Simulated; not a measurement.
# Na5SRuO2, PBEsol with spin-orbit coupling: a self-consistent calculation at fixed positions

Program: an electronic-structure code (development build), plane waves with its own PAW datasets. The cell is a crystal's, with a point defect. It was generated, and needn't be a real material.

## Input

Lengths are in Å, energies in eV and positions fractional. Keys for the starting density, mixing and convergence are left out.

```yaml
crystal:
  lattice:
    - [4.590725, -0.004738, -0.011394]
    - [-0.004738, 4.525715, 0.013586]
    - [-0.019962, 0.023803, 7.724973]
  atoms:
    - { symbol: Na, position: [0.008531, 0.009102, 0.502211] }
    - { symbol: S, position: [0.504413, 0.474246, 0.494261] }
    - { symbol: Na, position: [0.998759, 0.500444, 0.250305] }
    - { symbol: Na, position: [0.490678, 0.002387, 0.264512] }
    - { symbol: Na, position: [0.002828, 0.497326, 0.747478] }
    - { symbol: Na, position: [0.496359, 0.965057, 0.738362] }
    - { symbol: Ru, position: [0.997774, 0.994753, 0.003516] }
    - { symbol: O, position: [0.007983, 0.992385, 0.213493] }
    - { symbol: O, position: [0.996957, 0.009509, 0.766379] }
kpoints:
  mp_grid: { grid: [4, 4, 3], shift: [0.0, 0.5, 0.5] }
magnetization:
  noncollinear: true
  spin_orbit: true
scf:
  occupations: { method: gaussian, width: 0.0316 }
hamiltonian:
  pseudopotentials: { kind: paw_fr }
  xc: pbesol
basis:
  ecutwfc: 420
```

## Result

- Free energy: -15205.2970 eV per cell, -1689.4774 eV per atom (its zero depends on the PAW datasets)
- Energy extrapolated to zero smearing: -15205.2924 eV per cell
- Valence electrons: 79
- k-points at the start of the run: 24
- Spin: spinor wavefunctions, with every site's spin moment under 0.01 μB

Electrons near each atom are the smooth valence density's integral over a sphere (radii in Å: Na 1.40, S 1.32, Ru 1.40, O 0.95). The spheres may overlap, only waves up to 11 Å⁻¹ are summed, and the values aren't ionic charges.

| Atom | Electrons |
|---|---|
| Na 1 | 8.58 |
| S 2 | 5.26 |
| Na 3 | 8.43 |
| Na 4 | 8.42 |
| Na 5 | 8.44 |
| Na 6 | 8.40 |
| Ru 7 | 16.32 |
| O 8 | 5.95 |
| O 9 | 5.75 |

Long-wave Fourier components of the smooth valence density, as its integral over the cell times exp(-iG·r), in electrons:

| h k l | d, Å | Re | Im |
|---|---|---|---|
| 0 0 1 | 7.725 | 1.41 | -0.21 |
| 1 0 0 | 4.591 | 26.6 | -0.97 |
| 0 1 0 | 4.526 | 26.4 | 0.63 |
| 1 0 -1 | 3.955 | 11.5 | 0.30 |
| 1 0 1 | 3.938 | 10.6 | 0.61 |
| 0 1 1 | 3.915 | 7.77 | 1.38 |
| 0 1 -1 | 3.894 | 9.73 | 1.35 |
| 0 0 2 | 3.862 | -15.5 | -1.63 |
| 1 -1 0 | 3.226 | 1.99 | 0.17 |
| 1 1 0 | 3.220 | 2.02 | -2.05 |
| 1 -1 -1 | 2.985 | 5.68 | 0.15 |
| 1 1 1 | 2.973 | 4.27 | 1.03 |
| 1 1 -1 | 2.971 | 1.34 | 0.88 |
| 1 -1 1 | 2.969 | -0.08 | 0.18 |

A later search on this cell and these settings reached a state 15 meV per atom lower, so the state above isn't the ground state.
